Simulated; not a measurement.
# CrSe2Cu, PBE: a self-consistent calculation at fixed positions

Program: an electronic-structure code (development build), plane waves with its own PAW datasets. The cell is a crystal's, with a point defect. It was generated, and needn't be a real material.

## Input

Lengths are in Å, energies in eV and positions fractional. Keys for the starting density, mixing and convergence are left out.

```yaml
crystal:
  lattice:
    - [3.691913, -0.056815, -0.09316]
    - [-1.89516, 3.296194, -0.067003]
    - [-2.026553, 0.886507, 6.479457]
  atoms:
    - { symbol: Cr, position: [0.997742, 0.986155, 0.001887], spin: 0.27 }
    - { symbol: Se, position: [0.123431, 0.863698, 0.398533], spin: 0.27 }
    - { symbol: Se, position: [0.748231, 0.26196, 0.229682], spin: 0.27 }
    - { symbol: Cu, position: [0.252313, 0.759902, 0.771327], spin: 0.27 }
kpoints:
  mp_grid: { grid: [6, 6, 3], shift: [0.5, 0.0, 0.5] }
magnetization:
  spin_polarized: true
scf:
  occupations: { method: fermi_dirac }
  lower_state_search: "off"
hamiltonian:
  pseudopotentials: { kind: paw }
  xc: pbe
basis:
  ecutwfc: 420
```

## Result

- Free energy: -20937.2625 eV per cell, -5234.3156 eV per atom (its zero depends on the PAW datasets)
- Valence electrons: 65
- Spin: collinear
- Total spin moment of the cell: about -3.0 μB

Electrons near each atom are the smooth valence density's integral over a sphere (radii in Å: Cr 1.40, Se 1.40, Cu 1.40). The spheres may overlap, only waves up to 11 Å⁻¹ are summed, and the values aren't ionic charges. The spin moments are the program's own, from other spheres that don't overlap.

| Atom | Electrons | Spin moment, μB |
|---|---|---|
| Cr 1 | 13.22 | -2.83 |
| Se 2 | 15.29 | 0.02 |
| Se 3 | 15.32 | 0.10 |
| Cu 4 | 18.38 | -0.03 |

Long-wave Fourier components of the smooth valence density, as the integral over the cell of the density times exp(-iG·r), in electrons:

| h k l | d, Å | Re | Im |
|---|---|---|---|
| 0 0 1 | 6.452 | 5.24 | -5.47 |
| 0 1 0 | 3.253 | 17.3 | 13.2 |
| 0 0 2 | 3.226 | -12.2 | 11.7 |
| 1 -1 -1 | 3.216 | 13.8 | 11.5 |
| 1 0 0 | 3.084 | 17.0 | -11.3 |
| 1 0 -1 | 3.081 | -17.7 | 10.6 |
| 1 -1 0 | 3.076 | -16.8 | -13.3 |
| 0 1 1 | 3.025 | -16.6 | -7.88 |
| 0 1 -1 | 2.798 | 22.9 | -2.38 |
| 1 -1 -2 | 2.715 | 22.0 | -0.09 |
| 1 0 1 | 2.557 | 21.6 | 0.54 |
| 1 0 -2 | 2.552 | -1.85 | -4.63 |
| 1 -1 1 | 2.479 | -0.23 | 3.31 |
| 0 1 2 | 2.410 | -2.91 | 5.19 |

This state isn't known to be the ground state.
